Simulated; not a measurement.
# PLiS4ZnTlClBr4, a composed functional: a self-consistent calculation at fixed positions

Program: an electronic-structure code (development build), plane waves with its own PAW datasets. The cell is a stack of two films. It was generated, and needn't be a real material.

## Input

Lengths are in Å, energies in eV and positions fractional. Keys for the starting density, mixing and convergence are left out.

```yaml
crystal:
  lattice:
    - [6.001447, 0.128294, -0.062999]
    - [-3.115196, -5.628128, 0.113947]
    - [-0.112948, -0.165666, 11.243089]
  atoms:
    - { symbol: P, position: [0.243039, 0.86172, 0.09337] }
    - { symbol: Li, position: [0.547958, 0.489067, 0.171815] }
    - { symbol: S, position: [0.382315, 0.474542, 0.348427] }
    - { symbol: S, position: [0.325476, 0.582105, 0.08046] }
    - { symbol: S, position: [0.648749, 0.157299, 0.135108] }
    - { symbol: S, position: [0.096983, 0.876347, 0.254585] }
    - { symbol: Zn, position: [0.917925, 0.211105, 0.034015] }
    - { symbol: Tl, position: [0.764424, 0.883896, 0.810664] }
    - { symbol: Cl, position: [0.047024, 0.512527, 0.497006] }
    - { symbol: Br, position: [0.220941, 0.861617, 0.580786] }
    - { symbol: Br, position: [0.290469, 0.318405, 0.573637] }
    - { symbol: Br, position: [0.388024, 0.13892, 0.86487] }
    - { symbol: Br, position: [0.756489, 0.367993, 0.568227] }
kpoints:
  mp_grid: { grid: [4, 3, 2], shift: [0.5, 0.5, 0.0] }
magnetization:
  spin_polarized: false
scf:
  occupations: { method: gaussian, width: 0.0346 }
  lower_state_search: "off"
hamiltonian:
  pseudopotentials: { kind: paw }
  xc: { exchange: r2scan, correlation: pbe }
basis:
  ecutwfc: 500
```

## Result

- Free energy: -31614.5459 eV per cell, -2431.8881 eV per atom (its zero depends on the PAW datasets)
- Energy extrapolated to zero smearing: -31614.5459 eV per cell
- Valence electrons: 92
- k-points at the start of the run: 12
- Spin: not polarised

Electrons near each atom are the smooth valence density's integral over a sphere (radii in Å: P 1.39, Li 1.40, S 1.32, Zn 1.40, Tl 1.40, Cl 1.28, Br 1.40). The spheres may overlap, only waves up to 11 Å⁻¹ are summed, and the values aren't ionic charges.

| Atom | Electrons |
|---|---|
| P 1 | 4.87 |
| Li 2 | 3.28 |
| S 3 | 5.05 |
| S 4 | 5.50 |
| S 5 | 5.70 |
| S 6 | 5.34 |
| Zn 7 | 11.55 |
| Tl 8 | 11.08 |
| Cl 9 | 7.06 |
| Br 10 | 6.18 |
| Br 11 | 6.13 |
| Br 12 | 6.07 |
| Br 13 | 7.09 |

Long-wave Fourier components of the smooth valence density, as its integral over the cell times exp(-iG·r), in electrons:

| h k l | d, Å | Re | Im |
|---|---|---|---|
| 0 0 1 | 11.238 | 6.44 | 0.04 |
| 0 0 2 | 5.619 | 11.9 | -13.5 |
| 0 1 0 | 5.559 | 3.08 | -8.16 |
| 1 -1 0 | 5.372 | -3.12 | 5.29 |
| 1 0 0 | 5.189 | 4.16 | -3.78 |
| 0 1 1 | 5.041 | 14.7 | 5.16 |
| 0 1 -1 | 4.926 | 17.4 | -13.8 |
| 1 -1 -1 | 4.907 | 0.38 | 7.65 |
| 1 -1 1 | 4.788 | 0.80 | 18.3 |
| 1 0 -1 | 4.717 | 7.14 | 10.5 |
| 1 0 1 | 4.705 | -9.20 | 9.74 |
| 0 1 2 | 4.010 | -17.3 | -9.60 |
| 1 -1 -2 | 3.946 | -14.3 | -6.32 |
| 0 1 -2 | 3.896 | -3.70 | -19.1 |

This state isn't known to be the ground state.
